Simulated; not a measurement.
# Ni2Ir4, a composed functional: a self-consistent calculation at fixed positions

Program: an electronic-structure code (development build), plane waves with its own PAW datasets. The cell is a known structure type with other elements put in, at an estimated volume. It was generated, and needn't be a real material.

## Input

Lengths are in Å, energies in eV and positions fractional. Keys for the starting density, mixing and convergence are left out.

```yaml
crystal:
  lattice:
    - [-2.744148, 2.744148, 2.350024]
    - [2.744148, -2.744148, 2.350024]
    - [2.744148, 2.744148, -2.350024]
  atoms:
    - { symbol: Ni, position: [0.25, 0.25, 0.0] }
    - { symbol: Ni, position: [0.75, 0.75, 0.0] }
    - { symbol: Ir, position: [0.6656, 0.1656, 0.8312] }
    - { symbol: Ir, position: [0.1656, 0.3344, 0.5] }
    - { symbol: Ir, position: [0.3344, 0.8344, 0.1688] }
    - { symbol: Ir, position: [0.8344, 0.6656, 0.5] }
kpoints:
  mp_grid: { grid: [5, 5, 5], shift: [0.5, 0.5, 0.5] }
magnetization:
  spin_polarized: false
scf:
  occupations: { method: fermi_dirac }
  lower_state_search: "off"
hamiltonian:
  pseudopotentials: { kind: paw }
  xc: { exchange: { rpw86: 0.69, slater: 0.31 }, correlation: pbe }
basis:
  ecutwfc: 420
```

## Result

- Free energy: -59158.0387 eV per cell, -9859.6731 eV per atom (its zero depends on the PAW datasets)
- Energy extrapolated to zero smearing: -59157.8988 eV per cell
- Valence electrons: 104
- k-points at the start of the run: 18
- Spin: not polarised

Electrons near each atom are the smooth valence density's integral over a sphere (radii in Å: Ni 1.38, Ir 1.40). The spheres may overlap, only waves up to 11 Å⁻¹ are summed, and the values aren't ionic charges.

| Atom | Electrons |
|---|---|
| Ni 1 | 19.33 |
| Ni 2 | 19.33 |
| Ir 3 | 16.33 |
| Ir 4 | 16.33 |
| Ir 5 | 16.33 |
| Ir 6 | 16.33 |

Long-wave Fourier components of the smooth valence density, as its integral over the cell times exp(-iG·r), in electrons:

| h k l | d, Å | Re | Im |
|---|---|---|---|
| 0 0 1 | 3.881 | 17.7 | 0.00 |
| 1 -1 0 | 3.881 | 17.7 | 0.00 |
| 1 -1 1 | 2.744 | 8.39 | 0.00 |
| 1 -1 -1 | 2.744 | 8.39 | 0.00 |
| 1 1 -1 | 2.350 | 5.91 | 0.00 |
| 0 1 1 | 2.176 | 19.7 | 0.00 |
| 0 1 -2 | 2.176 | -19.7 | 0.00 |
| 1 0 1 | 2.176 | -19.7 | 0.00 |
| 1 0 -2 | 2.176 | 19.7 | 0.00 |
| 1 -2 0 | 2.176 | -19.7 | 0.00 |
| 1 -2 1 | 2.176 | 19.7 | 0.00 |
| 2 -1 0 | 2.176 | 19.7 | 0.00 |
| 2 -1 -1 | 2.176 | -19.7 | 0.00 |
| 0 2 -1 | 2.010 | -26.8 | 0.00 |

This state isn't known to be the ground state.
